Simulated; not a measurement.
# Pt4As8, r2SCAN with spin-orbit coupling: a self-consistent calculation at fixed positions

Program: an electronic-structure code (development build), plane waves with its own PAW datasets. The cell matches entry 9012409 of the Crystallography Open Database, at 1.039 times its volume per atom.

## Input

Lengths are in Å, energies in eV and positions fractional. Keys for the starting density, mixing and convergence are left out.

```yaml
crystal:
  lattice:
    - [6.044356, 0.0, 0.0]
    - [0.0, 6.044356, 0.0]
    - [0.0, 0.0, 6.044356]
  atoms:
    - { symbol: Pt, position: [0.0, 0.0, 0.0] }
    - { symbol: Pt, position: [0.5, 0.0, 0.5] }
    - { symbol: Pt, position: [0.5, 0.5, 0.0] }
    - { symbol: Pt, position: [0.0, 0.5, 0.5] }
    - { symbol: As, position: [0.385, 0.385, 0.385] }
    - { symbol: As, position: [0.115, 0.615, 0.885] }
    - { symbol: As, position: [0.885, 0.115, 0.615] }
    - { symbol: As, position: [0.615, 0.885, 0.115] }
    - { symbol: As, position: [0.615, 0.615, 0.615] }
    - { symbol: As, position: [0.885, 0.385, 0.115] }
    - { symbol: As, position: [0.115, 0.885, 0.385] }
    - { symbol: As, position: [0.385, 0.115, 0.885] }
kpoints:
  mp_grid: { grid: [3, 3, 3], shift: [0.5, 0.5, 0.5] }
magnetization:
  noncollinear: true
  spin_orbit: true
scf:
  occupations: { method: fermi_dirac, width: 0.021 }
hamiltonian:
  pseudopotentials: { kind: paw_fr }
  xc: r2scan
basis:
  ecutwfc: 500
```

## Result

- Free energy: -88947.3650 eV per cell, -7412.2804 eV per atom (its zero depends on the PAW datasets)
- Energy extrapolated to zero smearing: -88947.3650 eV per cell
- Valence electrons: 192
- k-points at the start of the run: 4
- Spin: spinor wavefunctions, with every site's spin moment under 0.01 μB

Electrons near each atom are the smooth valence density's integral over a sphere (radii in Å: Pt 1.40, As 1.40). The spheres may overlap, only waves up to 11 Å⁻¹ are summed, and the values aren't ionic charges.

| Atom | Electrons |
|---|---|
| Pt 1 | 17.20 |
| Pt 2 | 17.20 |
| Pt 3 | 17.20 |
| Pt 4 | 17.20 |
| As 5 | 14.24 |
| As 6 | 14.24 |
| As 7 | 14.24 |
| As 8 | 14.24 |
| As 9 | 14.24 |
| As 10 | 14.24 |
| As 11 | 14.24 |
| As 12 | 14.24 |

Long-wave Fourier components of the smooth valence density, as its integral over the cell times exp(-iG·r), in electrons:

| h k l | d, Å | Re | Im |
|---|---|---|---|
| 1 1 1 | 3.490 | 12.0 | 0.00 |
| 1 1 -1 | 3.490 | 12.0 | 0.00 |
| 1 -1 1 | 3.490 | 12.0 | 0.00 |
| 1 -1 -1 | 3.490 | 12.0 | 0.00 |
| 0 0 2 | 3.022 | 53.8 | 0.00 |
| 0 2 0 | 3.022 | 53.8 | 0.00 |
| 2 0 0 | 3.022 | 53.8 | 0.00 |
| 0 2 1 | 2.703 | 48.9 | 0.00 |
| 0 2 -1 | 2.703 | -48.9 | 0.00 |
| 1 0 2 | 2.703 | 48.9 | 0.00 |
| 1 0 -2 | 2.703 | -48.9 | 0.00 |
| 2 1 0 | 2.703 | 48.9 | 0.00 |
| 2 -1 0 | 2.703 | -48.9 | 0.00 |
| 1 1 2 | 2.468 | -34.2 | 0.00 |

This state isn't known to be the ground state.
